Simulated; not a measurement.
# As2H2Pt, B3LYP: a self-consistent calculation at fixed positions

Program: an electronic-structure code (development build), plane waves with its own PAW datasets. The cell is a known structure type with other elements put in, at an estimated volume. It was generated, and needn't be a real material.

## Input

Lengths are in Å, energies in eV and positions fractional. Keys for the starting density, mixing and convergence are left out.

```yaml
crystal:
  lattice:
    - [2.094143, 3.627159, 0.0]
    - [-2.094143, 3.627159, 0.0]
    - [0.0, 0.0, 4.479822]
  atoms:
    - { symbol: As, position: [0.3333, 0.3334, 0.4656] }
    - { symbol: As, position: [0.6667, 0.6666, 0.5344] }
    - { symbol: H, position: [0.3333, 0.3334, 0.1067] }
    - { symbol: H, position: [0.6667, 0.6666, 0.8933] }
    - { symbol: Pt, position: [0.0, 0.0, 0.0] }
kpoints:
  mp_grid: { grid: [3, 3, 3], shift: [0, 0, 0] }
magnetization:
  spin_polarized: false
scf:
  occupations: { method: cold, width: 0.0273 }
hamiltonian:
  pseudopotentials: { kind: paw }
  xc: b3lyp
basis:
  ecutwfc: 420
```

## Result

The hybrid ran on the mesh above. Its free energy and density were then corrected to a 5×5×4 mesh, by adding the change that a BLYP run showed between the two meshes.

- Free energy: -22296.2975 eV per cell, -4459.2595 eV per atom (its zero depends on the PAW datasets)
- Valence electrons: 50
- k-points at the start of the run: 10
- Spin: not polarised

Electrons near each atom are the smooth valence density's integral over a sphere (radii in Å: As 1.40, H 0.66, Pt 1.40). The spheres may overlap, only waves up to 11 Å⁻¹ are summed, and the values aren't ionic charges.

| Atom | Electrons |
|---|---|
| As 1 | 14.27 |
| As 2 | 14.27 |
| H 3 | 0.64 |
| H 4 | 0.64 |
| Pt 5 | 16.81 |

Long-wave Fourier components of the smooth valence density, as its integral over the cell times exp(-iG·r), in electrons:

| h k l | d, Å | Re | Im |
|---|---|---|---|
| 0 0 1 | 4.480 | -8.27 | 0.00 |
| 0 1 0 | 3.627 | 0.86 | 0.00 |
| 1 1 0 | 3.627 | 0.87 | 0.00 |
| 1 0 0 | 3.627 | 0.87 | 0.00 |
| 0 1 1 | 2.819 | 15.0 | 0.00 |
| 0 1 -1 | 2.819 | 23.5 | 0.00 |
| 1 0 1 | 2.819 | 15.0 | 0.00 |
| 1 0 -1 | 2.819 | 23.5 | 0.00 |
| 1 1 1 | 2.819 | 23.5 | 0.00 |
| 1 1 -1 | 2.819 | 15.0 | 0.00 |
| 0 0 2 | 2.240 | 22.5 | 0.00 |
| 1 2 0 | 2.094 | 22.9 | 0.00 |
| 1 -1 0 | 2.094 | 22.9 | 0.00 |
| 2 1 0 | 2.094 | 22.9 | 0.00 |

This state isn't known to be the ground state.
